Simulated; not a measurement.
# Ba2Mn2F8, a composed functional: a self-consistent calculation at fixed positions

Program: an electronic-structure code (development build), plane waves with its own PAW datasets. The cell is disordered. It was generated, and needn't be a real material.

## Input

Lengths are in Å, energies in eV and positions fractional. Keys for the starting density, mixing and convergence are left out.

```yaml
crystal:
  lattice:
    - [7.262241, 0.566666, 0.138351]
    - [-0.226354, 6.012159, -0.385722]
    - [-0.75204, -0.292972, 4.722082]
  atoms:
    - { symbol: Ba, position: [0.699137, 0.774515, 0.736714] }
    - { symbol: Ba, position: [0.109728, 0.349922, 0.679532] }
    - { symbol: Mn, position: [0.26851, 0.867666, 0.918048] }
    - { symbol: Mn, position: [0.458976, 0.323181, 0.273059] }
    - { symbol: F, position: [0.404466, 0.967194, 0.383451] }
    - { symbol: F, position: [0.918332, 0.557506, 0.211882] }
    - { symbol: F, position: [0.057757, 0.884609, 0.508085] }
    - { symbol: F, position: [0.732485, 0.240822, 0.704839] }
    - { symbol: F, position: [0.161061, 0.662542, 0.294729] }
    - { symbol: F, position: [0.897799, 0.177359, 0.110439] }
    - { symbol: F, position: [0.503509, 0.685969, 0.183375] }
    - { symbol: F, position: [0.005887, 0.90874, 0.14268] }
kpoints:
  mp_grid: { grid: [3, 3, 4], shift: [0.5, 0.5, 0.5] }
magnetization:
  spin_polarized: false
scf:
  occupations: { method: fermi_dirac }
  lower_state_search: "off"
hamiltonian:
  pseudopotentials: { kind: paw }
  xc: { exchange: { b88: 0.27, pbe: 0.73 }, correlation: pbe }
basis:
  ecutwfc: 420
```

## Result

- Free energy: -26171.8478 eV per cell, -2180.9873 eV per atom (its zero depends on the PAW datasets)
- Energy extrapolated to zero smearing: -26171.3786 eV per cell
- Valence electrons: 106
- k-points at the start of the run: 18
- Spin: not polarised

Electrons near each atom are the smooth valence density's integral over a sphere (radii in Å: Ba 1.40, Mn 1.40, F 0.96). The spheres may overlap, only waves up to 11 Å⁻¹ are summed, and the values aren't ionic charges.

| Atom | Electrons |
|---|---|
| Ba 1 | 7.28 |
| Ba 2 | 7.30 |
| Mn 3 | 13.79 |
| Mn 4 | 13.70 |
| F 5 | 6.62 |
| F 6 | 6.61 |
| F 7 | 6.65 |
| F 8 | 6.61 |
| F 9 | 6.61 |
| F 10 | 6.55 |
| F 11 | 6.65 |
| F 12 | 6.59 |

Long-wave Fourier components of the smooth valence density, as its integral over the cell times exp(-iG·r), in electrons:

| h k l | d, Å | Re | Im |
|---|---|---|---|
| 1 0 0 | 7.209 | 3.60 | -12.6 |
| 0 1 0 | 5.985 | 7.97 | 9.86 |
| 0 0 1 | 4.711 | 4.34 | -19.8 |
| 1 1 0 | 4.657 | 16.8 | -1.88 |
| 1 -1 0 | 4.555 | -9.49 | -13.0 |
| 1 0 -1 | 4.221 | 9.71 | -6.15 |
| 0 1 -1 | 3.925 | 1.64 | -2.69 |
| 1 0 1 | 3.714 | -4.11 | 3.89 |
| 1 1 -1 | 3.654 | -2.57 | -7.49 |
| 2 0 0 | 3.605 | 10.5 | 6.26 |
| 0 1 1 | 3.512 | 5.19 | 14.7 |
| 1 -1 -1 | 3.276 | 7.29 | 9.32 |
| 1 -1 1 | 3.273 | -12.1 | -1.76 |
| 2 1 0 | 3.119 | 4.81 | -1.40 |

This state isn't known to be the ground state.
